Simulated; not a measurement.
# As4Th2, HSE06: a self-consistent calculation at fixed positions

Program: an electronic-structure code (development build), plane waves with its own PAW datasets. The cell matches entry 9008345 of the Crystallography Open Database, at 0.996 times its volume per atom.

## Input

Lengths are in Å, energies in eV and positions fractional. Keys for the starting density, mixing and convergence are left out.

```yaml
crystal:
  lattice:
    - [4.080709, 0.0, 0.0]
    - [0.0, 4.080709, 0.0]
    - [0.0, 0.0, 8.563897]
  atoms:
    - { symbol: As, position: [0.0, 0.0, 0.0] }
    - { symbol: As, position: [0.5, 0.5, 0.0] }
    - { symbol: As, position: [0.5, 0.0, 0.64] }
    - { symbol: As, position: [0.0, 0.5, 0.36] }
    - { symbol: Th, position: [0.5, 0.0, 0.28] }
    - { symbol: Th, position: [0.0, 0.5, 0.72] }
kpoints:
  mp_grid: { grid: [3, 3, 1], shift: [0, 0, 0] }
magnetization:
  spin_polarized: false
scf:
  occupations: { method: fermi_dirac, width: 0.0309 }
hamiltonian:
  pseudopotentials: { kind: paw }
  xc: hse06
basis:
  ecutwfc: 420
```

## Result

The hybrid ran on the mesh above. Its free energy and density were then corrected to a 5×5×2 mesh, by adding the change that a PBE run showed between the two meshes.

- Free energy: -45907.9516 eV per cell, -7651.3253 eV per atom (its zero depends on the PAW datasets)
- Valence electrons: 84
- k-points at the start of the run: 3
- Spin: not polarised

Electrons near each atom are the smooth valence density's integral over a sphere (radii in Å: As 1.40, Th 1.40). The spheres may overlap, only waves up to 11 Å⁻¹ are summed, and the values aren't ionic charges.

| Atom | Electrons |
|---|---|
| As 1 | 13.98 |
| As 2 | 13.98 |
| As 3 | 14.27 |
| As 4 | 14.27 |
| Th 5 | 8.50 |
| Th 6 | 8.50 |

Long-wave Fourier components of the smooth valence density, as its integral over the cell times exp(-iG·r), in electrons:

| h k l | d, Å | Re | Im |
|---|---|---|---|
| 0 0 1 | 8.564 | 6.33 | 0.00 |
| 0 0 2 | 4.282 | 7.34 | 0.00 |
| 0 1 1 | 3.684 | 0.00 | 7.06 |
| 0 1 -1 | 3.684 | 0.00 | -7.06 |
| 1 0 1 | 3.684 | 0.00 | -7.06 |
| 1 0 -1 | 3.684 | 0.00 | 7.06 |
| 0 1 2 | 2.954 | 0.00 | -17.0 |
| 0 1 -2 | 2.954 | 0.00 | 17.0 |
| 1 0 2 | 2.954 | 0.00 | 17.0 |
| 1 0 -2 | 2.954 | 0.00 | -17.0 |
| 1 1 0 | 2.885 | -6.92 | 0.00 |
| 1 -1 0 | 2.885 | -6.92 | 0.00 |
| 0 0 3 | 2.855 | 39.9 | 0.00 |
| 1 1 1 | 2.735 | 32.0 | 0.00 |

This state isn't known to be the ground state.
